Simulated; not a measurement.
# O6Bi2Ni2, a composed functional: a self-consistent calculation at fixed positions

Program: an electronic-structure code (development build), plane waves with its own PAW datasets. The cell is a known structure type with other elements put in, at an estimated volume. It was generated, and needn't be a real material.

## Input

Lengths are in Å, energies in eV and positions fractional. Keys for the starting density, mixing and convergence are left out.

```yaml
crystal:
  lattice:
    - [5.44708532, 0.0, 0.0]
    - [-2.72354317, 4.71731509, 0.0]
    - [0.0, -3.14487303, 5.18797931]
  atoms:
    - { symbol: O, position: [0.5375, 0.479, 0.7815] }
    - { symbol: O, position: [0.3025, 0.84, 0.7815] }
    - { symbol: O, position: [0.9415, 0.244, 0.7815] }
    - { symbol: O, position: [0.4625, 0.521, 0.2185] }
    - { symbol: O, position: [0.6975, 0.16, 0.2185] }
    - { symbol: O, position: [0.0585, 0.756, 0.2185] }
    - { symbol: Bi, position: [0.3404, 0.6808, 0.0212] }
    - { symbol: Bi, position: [0.6596, 0.3192, 0.9788] }
    - { symbol: Ni, position: [0.1312, 0.2624, 0.3936] }
    - { symbol: Ni, position: [0.8688, 0.7376, 0.6064] }
kpoints:
  mp_grid: { grid: [4, 5, 4], shift: [0.5, 0.5, 0.0] }
magnetization:
  spin_polarized: false
scf:
  occupations: { method: gaussian, width: 0.0901 }
  lower_state_search: "off"
hamiltonian:
  pseudopotentials: { kind: paw }
  xc: { exchange: rpbe, correlation: lda }
basis:
  ecutwfc: 420
```

## Result

- Free energy: -40220.6378 eV per cell, -4022.0638 eV per atom (its zero depends on the PAW datasets)
- Energy extrapolated to zero smearing: -40220.5895 eV per cell
- Valence electrons: 102
- k-points at the start of the run: 40
- Spin: not polarised

Electrons near each atom are the smooth valence density's integral over a sphere (radii in Å: O 0.95, Bi 1.40, Ni 1.38). The spheres may overlap, only waves up to 11 Å⁻¹ are summed, and the values aren't ionic charges.

| Atom | Electrons |
|---|---|
| O 1 | 5.77 |
| O 2 | 5.77 |
| O 3 | 5.77 |
| O 4 | 5.77 |
| O 5 | 5.77 |
| O 6 | 5.77 |
| Bi 7 | 13.50 |
| Bi 8 | 13.50 |
| Ni 9 | 16.93 |
| Ni 10 | 16.93 |

Long-wave Fourier components of the smooth valence density, as the integral over the cell of the density times exp(-iG·r), in electrons:

| h k l | d, Å | Re | Im |
|---|---|---|---|
| 0 0 1 | 5.188 | 4.00 | 0.00 |
| 0 1 -1 | 4.514 | 5.82 | 0.00 |
| 1 0 0 | 4.514 | 5.82 | 0.00 |
| 1 -1 0 | 4.514 | 5.82 | 0.00 |
| 0 1 0 | 4.034 | -15.1 | 0.00 |
| 1 0 -1 | 4.034 | -15.1 | 0.00 |
| 1 -1 1 | 4.034 | -15.1 | 0.00 |
| 0 1 -2 | 3.002 | -34.4 | 0.00 |
| 1 0 1 | 3.002 | -34.4 | 0.00 |
| 1 -1 -1 | 3.002 | -34.4 | 0.00 |
| 1 1 -1 | 2.724 | 28.4 | 0.00 |
| 1 -2 1 | 2.724 | 28.4 | 0.00 |
| 2 -1 0 | 2.724 | 28.4 | 0.00 |
| 0 1 1 | 2.598 | -16.5 | 0.00 |

This state isn't known to be the ground state. Spin polarisation was switched off, and a magnetic state may lie much lower.
